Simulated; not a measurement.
# LaPt3B, r2SCAN: a self-consistent calculation at fixed positions

Program: an electronic-structure code (development build), plane waves with its own PAW datasets. The cell is a known structure type with other elements put in, at an estimated volume. It was generated, and needn't be a real material.

## Input

Lengths are in Å, energies in eV and positions fractional. Keys for the starting density, mixing and convergence are left out.

```yaml
crystal:
  lattice:
    - [4.341453, 0.0, 0.0]
    - [0.0, 4.341453, 0.0]
    - [0.0, 0.0, 4.341453]
  atoms:
    - { symbol: La, position: [0.0, 0.0, 0.0] }
    - { symbol: Pt, position: [0.0, 0.5, 0.5] }
    - { symbol: Pt, position: [0.5, 0.0, 0.5] }
    - { symbol: Pt, position: [0.5, 0.5, 0.0] }
    - { symbol: B, position: [0.5, 0.5, 0.5] }
kpoints:
  mp_grid: { grid: [4, 4, 4], shift: [0.0, 0.0, 0.0] }
magnetization:
  spin_polarized: false
scf:
  occupations: { method: fermi_dirac }
  lower_state_search: "off"
hamiltonian:
  pseudopotentials: { kind: paw }
  xc: r2scan
basis:
  ecutwfc: 500
```

## Result

- Free energy: -44035.1725 eV per cell, -8807.0345 eV per atom (its zero depends on the PAW datasets)
- Energy extrapolated to zero smearing: -44035.1037 eV per cell
- Valence electrons: 68
- k-points at the start of the run: 10
- Spin: not polarised

Electrons near each atom are the smooth valence density's integral over a sphere (radii in Å: La 1.40, Pt 1.40, B 1.15). The spheres may overlap, only waves up to 11 Å⁻¹ are summed, and the values aren't ionic charges.

| Atom | Electrons |
|---|---|
| La 1 | 8.30 |
| Pt 2 | 17.20 |
| Pt 3 | 17.20 |
| Pt 4 | 17.20 |
| B 5 | 3.23 |

Long-wave Fourier components of the smooth valence density, as the integral over the cell of the density times exp(-iG·r), in electrons:

| h k l | d, Å | Re | Im |
|---|---|---|---|
| 0 0 1 | 4.341 | -9.54 | 0.00 |
| 0 1 0 | 4.341 | -9.54 | 0.00 |
| 1 0 0 | 4.341 | -9.54 | 0.00 |
| 0 1 1 | 3.070 | -5.67 | 0.00 |
| 0 1 -1 | 3.070 | -5.67 | 0.00 |
| 1 0 1 | 3.070 | -5.67 | 0.00 |
| 1 0 -1 | 3.070 | -5.67 | 0.00 |
| 1 1 0 | 3.070 | -5.67 | 0.00 |
| 1 -1 0 | 3.070 | -5.67 | 0.00 |
| 1 1 1 | 2.506 | 28.7 | 0.00 |
| 1 1 -1 | 2.506 | 28.7 | 0.00 |
| 1 -1 1 | 2.506 | 28.7 | 0.00 |
| 1 -1 -1 | 2.506 | 28.7 | 0.00 |
| 0 0 2 | 2.171 | 24.4 | 0.00 |

This state isn't known to be the ground state.
